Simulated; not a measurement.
# Ta2I4O2, a composed functional: a self-consistent calculation at fixed positions

Program: an electronic-structure code (development build), plane waves with its own PAW datasets. The cell is strained, with displaced atoms. It was generated, and needn't be a real material.

## Input

Lengths are in Å, energies in eV and positions fractional. Keys for the starting density, mixing and convergence are left out.

```yaml
crystal:
  lattice:
    - [-0.003994, 4.035497, 0.004666]
    - [7.782893, -2.025661, -0.134052]
    - [2.132461, -0.010741, -7.162798]
  atoms:
    - { symbol: Ta, position: [0.00353, 0.996011, 0.723844] }
    - { symbol: Ta, position: [0.973177, 0.005422, 0.275246] }
    - { symbol: I, position: [0.136876, 0.267277, 0.934588] }
    - { symbol: I, position: [0.859039, 0.720438, 0.070703] }
    - { symbol: I, position: [0.163914, 0.31744, 0.417778] }
    - { symbol: I, position: [0.873941, 0.691327, 0.584657] }
    - { symbol: O, position: [0.511039, 0.986074, 0.703457] }
    - { symbol: O, position: [0.496467, 0.001541, 0.304457] }
kpoints:
  mp_grid: { grid: [3, 1, 2], shift: [0, 0, 0] }
magnetization:
  spin_polarized: false
scf:
  occupations: { method: fermi_dirac }
hamiltonian:
  pseudopotentials: { kind: paw }
  xc:
    exchange: pbe
    correlation: pbe
    exx: { coeff: 0.391, omega: 0.311 }
basis:
  ecutwfc: 420
```

## Result

The hybrid ran on the mesh above. Its free energy and density were then corrected to a 5×3×3 mesh, by adding the change that a PBE run showed between the two meshes.

- Free energy: -51085.8008 eV per cell, -6385.7251 eV per atom (its zero depends on the PAW datasets)
- Valence electrons: 106
- k-points at the start of the run: 4
- Spin: not polarised

Electrons near each atom are the smooth valence density's integral over a sphere (radii in Å: Ta 1.40, I 1.40, O 0.95). The spheres may overlap, only waves up to 11 Å⁻¹ are summed, and the values aren't ionic charges.

| Atom | Electrons |
|---|---|
| Ta 1 | 11.00 |
| Ta 2 | 11.04 |
| I 3 | 15.16 |
| I 4 | 15.13 |
| I 5 | 15.13 |
| I 6 | 15.15 |
| O 7 | 5.73 |
| O 8 | 5.74 |

Long-wave Fourier components of the smooth valence density, as the integral over the cell of the density times exp(-iG·r), in electrons:

| h k l | d, Å | Re | Im |
|---|---|---|---|
| 0 1 0 | 7.420 | 17.7 | 0.53 |
| 0 0 1 | 7.126 | -5.90 | -0.18 |
| 0 1 1 | 6.148 | -3.76 | 0.28 |
| 0 1 -1 | 4.505 | 1.44 | -1.36 |
| 1 -1 0 | 3.895 | 34.1 | 0.46 |
| 1 0 0 | 3.893 | 36.4 | -0.07 |
| 0 2 1 | 3.792 | -8.27 | -3.09 |
| 0 2 0 | 3.710 | -13.8 | -0.21 |
| 0 1 2 | 3.673 | 7.45 | -0.46 |
| 0 0 2 | 3.563 | 4.60 | -0.38 |
| 1 -1 -1 | 3.541 | 0.91 | 0.98 |
| 1 0 1 | 3.532 | 1.23 | 2.36 |
| 1 0 -1 | 3.311 | 2.64 | 0.25 |
| 1 -1 1 | 3.307 | 8.14 | -0.51 |

This state isn't known to be the ground state.
